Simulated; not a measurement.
# Th2, a composed functional: a self-consistent calculation at fixed positions

Program: an electronic-structure code (development build), plane waves with its own PAW datasets. The cell is a known structure type with other elements put in, at an estimated volume. It was generated, and needn't be a real material.

## Input

Lengths are in Å, energies in eV and positions fractional. Keys for the starting density, mixing and convergence are left out.

```yaml
crystal:
  lattice:
    - [1.915355, 3.317492, 0.0]
    - [-1.915355, 3.317492, 0.0]
    - [0.0, 0.0, 6.032019]
  atoms:
    - { symbol: Th, position: [0.33333, 0.33334, 0.25] }
    - { symbol: Th, position: [0.66666, 0.66667, 0.75] }
kpoints:
  mp_grid: { grid: [5, 5, 3], shift: [0.0, 0.0, 0.5] }
magnetization:
  spin_polarized: false
scf:
  occupations: { method: fermi_dirac }
  lower_state_search: "off"
hamiltonian:
  pseudopotentials: { kind: paw }
  xc: { exchange: { slater: 0.77, b88: 0.23 }, correlation: pbesol }
basis:
  ecutwfc: 420
```

## Result

- Free energy: -25805.9302 eV per cell, -12902.9651 eV per atom (its zero depends on the PAW datasets)
- Energy extrapolated to zero smearing: -25805.8834 eV per cell
- Valence electrons: 24
- k-points at the start of the run: 10
- Spin: not polarised

Electrons near each atom are the smooth valence density's integral over a sphere (radii in Å: Th 1.40). The spheres may overlap, only waves up to 11 Å⁻¹ are summed, and the values aren't ionic charges.

| Atom | Electrons |
|---|---|
| Th 1 | 8.47 |
| Th 2 | 8.47 |

Long-wave Fourier components of the smooth valence density, as its integral over the cell times exp(-iG·r), in electrons:

| h k l | d, Å | Re | Im |
|---|---|---|---|
| 0 1 0 | 3.317 | -4.53 | 0.00 |
| 1 1 0 | 3.317 | -4.53 | 0.00 |
| 1 0 0 | 3.317 | -4.53 | 0.00 |
| 0 0 2 | 3.016 | -7.49 | 0.00 |
| 0 1 1 | 2.907 | -5.98 | 0.00 |
| 0 1 -1 | 2.907 | 5.98 | 0.00 |
| 1 0 1 | 2.907 | -5.98 | 0.00 |
| 1 0 -1 | 2.907 | 5.98 | 0.00 |
| 1 1 1 | 2.907 | 5.98 | 0.00 |
| 1 1 -1 | 2.907 | -5.98 | 0.00 |
| 0 1 2 | 2.232 | 1.76 | 0.00 |
| 0 1 -2 | 2.232 | 1.76 | 0.00 |
| 1 1 2 | 2.232 | 1.76 | 0.00 |
| 1 1 -2 | 2.232 | 1.76 | 0.00 |

This state isn't known to be the ground state.
